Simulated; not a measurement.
# Bi2SmP2, a composed functional: a self-consistent calculation at fixed positions

Program: an electronic-structure code (development build), plane waves with its own PAW datasets. The cell is a known structure type with other elements put in, then strained and with its atoms displaced. It was generated, and needn't be a real material.

## Input

Lengths are in Å, energies in eV and positions fractional. Keys for the starting density, mixing and convergence are left out.

```yaml
crystal:
  lattice:
    - [-0.009351, 4.518125, 0.174211]
    - [4.615161, -0.009351, -0.025902]
    - [2.333979, 2.045392, -5.102975]
  atoms:
    - { symbol: Bi, position: [0.75603, 0.247399, 0.50298] }
    - { symbol: Bi, position: [0.247335, 0.750387, 0.505056] }
    - { symbol: Sm, position: [0.008905, 0.999017, 0.99319] }
    - { symbol: P, position: [0.375154, 0.374761, 0.249238] }
    - { symbol: P, position: [0.627014, 0.626101, 0.755015] }
kpoints:
  mp_grid: { grid: [4, 4, 4], shift: [0.5, 0.0, 0.5] }
magnetization:
  spin_polarized: false
scf:
  occupations: { method: fermi_dirac, width: 0.042 }
  lower_state_search: "off"
hamiltonian:
  pseudopotentials: { kind: paw }
  xc: { exchange: pbe, correlation: pbe }
basis:
  ecutwfc: 420
```

## Result

- Free energy: -34541.4516 eV per cell, -6908.2903 eV per atom (its zero depends on the PAW datasets)
- Energy extrapolated to zero smearing: -34541.3810 eV per cell
- Valence electrons: 56
- k-points at the start of the run: 32
- Spin: not polarised

Electrons near each atom are the smooth valence density's integral over a sphere (radii in Å: Bi 1.40, Sm 1.40, P 1.39). The spheres may overlap, only waves up to 11 Å⁻¹ are summed, and the values aren't ionic charges.

| Atom | Electrons |
|---|---|
| Bi 1 | 13.12 |
| Bi 2 | 13.12 |
| Sm 3 | 13.73 |
| P 4 | 4.67 |
| P 5 | 4.70 |

Long-wave Fourier components of the smooth valence density, as its integral over the cell times exp(-iG·r), in electrons:

| h k l | d, Å | Re | Im |
|---|---|---|---|
| 0 0 1 | 5.165 | -10.8 | 1.14 |
| 1 0 0 | 4.256 | 7.67 | -0.62 |
| 0 1 1 | 4.231 | 6.61 | 0.64 |
| 0 1 0 | 4.196 | 7.24 | 0.08 |
| 1 0 1 | 4.017 | 6.37 | -0.04 |
| 1 -1 0 | 3.230 | -3.57 | -0.30 |
| 1 1 1 | 3.219 | -3.56 | 0.33 |
| 1 0 -1 | 2.847 | 9.88 | -0.81 |
| 1 -1 -1 | 2.821 | 22.9 | -0.75 |
| 1 1 0 | 2.793 | 22.6 | -0.46 |
| 0 1 2 | 2.775 | 10.3 | 0.67 |
| 0 1 -1 | 2.745 | 9.85 | -0.28 |
| 1 1 2 | 2.675 | 21.5 | -0.46 |
| 1 -1 1 | 2.663 | 21.3 | -0.73 |

This state isn't known to be the ground state.
